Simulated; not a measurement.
# Si2LuPt2, PBE: a self-consistent calculation at fixed positions

Program: an electronic-structure code (development build), plane waves with its own PAW datasets. The cell matches entry 1538219 of the Crystallography Open Database, at 0.985 times its volume per atom.

## Input

Lengths are in Å, energies in eV and positions fractional. Keys for the starting density, mixing and convergence are left out.

```yaml
crystal:
  lattice:
    - [0.0, 4.074975, 0.0]
    - [4.074975, 0.0, 0.0]
    - [2.037487, 2.037487, -4.944808]
  atoms:
    - { symbol: Si, position: [0.37, 0.37, 0.26] }
    - { symbol: Si, position: [0.63, 0.63, 0.74] }
    - { symbol: Lu, position: [0.0, 0.0, 0.0] }
    - { symbol: Pt, position: [0.75, 0.25, 0.5] }
    - { symbol: Pt, position: [0.25, 0.75, 0.5] }
kpoints:
  mp_grid: { grid: [5, 5, 4], shift: [0.0, 0.0, 0.0] }
magnetization:
  spin_polarized: false
scf:
  occupations: { method: fermi_dirac, width: 0.0996 }
  lower_state_search: "off"
hamiltonian:
  pseudopotentials: { kind: paw }
  xc: pbe
basis:
  ecutwfc: 420
```

## Result

- Free energy: -41054.2811 eV per cell, -8210.8562 eV per atom (its zero depends on the PAW datasets)
- Energy extrapolated to zero smearing: -41054.2418 eV per cell
- Valence electrons: 69
- k-points at the start of the run: 33
- Spin: not polarised

Electrons near each atom are the smooth valence density's integral over a sphere (radii in Å: Si 1.40, Lu 1.40, Pt 1.40). The spheres may overlap, only waves up to 11 Å⁻¹ are summed, and the values aren't ionic charges.

| Atom | Electrons |
|---|---|
| Si 1 | 4.09 |
| Si 2 | 4.09 |
| Lu 3 | 22.82 |
| Pt 4 | 17.46 |
| Pt 5 | 17.46 |

Long-wave Fourier components of the smooth valence density, as its integral over the cell times exp(-iG·r), in electrons:

| h k l | d, Å | Re | Im |
|---|---|---|---|
| 0 0 1 | 4.945 | -8.59 | 0.00 |
| 0 1 1 | 3.768 | 16.8 | 0.00 |
| 1 0 1 | 3.768 | 16.8 | 0.00 |
| 0 1 0 | 3.768 | 16.8 | 0.00 |
| 1 0 0 | 3.768 | 16.8 | 0.00 |
| 1 1 1 | 2.881 | -2.34 | 0.00 |
| 1 -1 0 | 2.881 | -2.34 | 0.00 |
| 0 1 2 | 2.563 | 16.4 | 0.00 |
| 1 0 2 | 2.563 | 16.4 | 0.00 |
| 0 1 -1 | 2.563 | 16.4 | 0.00 |
| 1 0 -1 | 2.563 | 16.4 | 0.00 |
| 1 1 0 | 2.490 | 32.8 | 0.00 |
| 1 1 2 | 2.490 | 32.8 | 0.00 |
| 1 -1 1 | 2.490 | 32.8 | 0.00 |

This state isn't known to be the ground state.
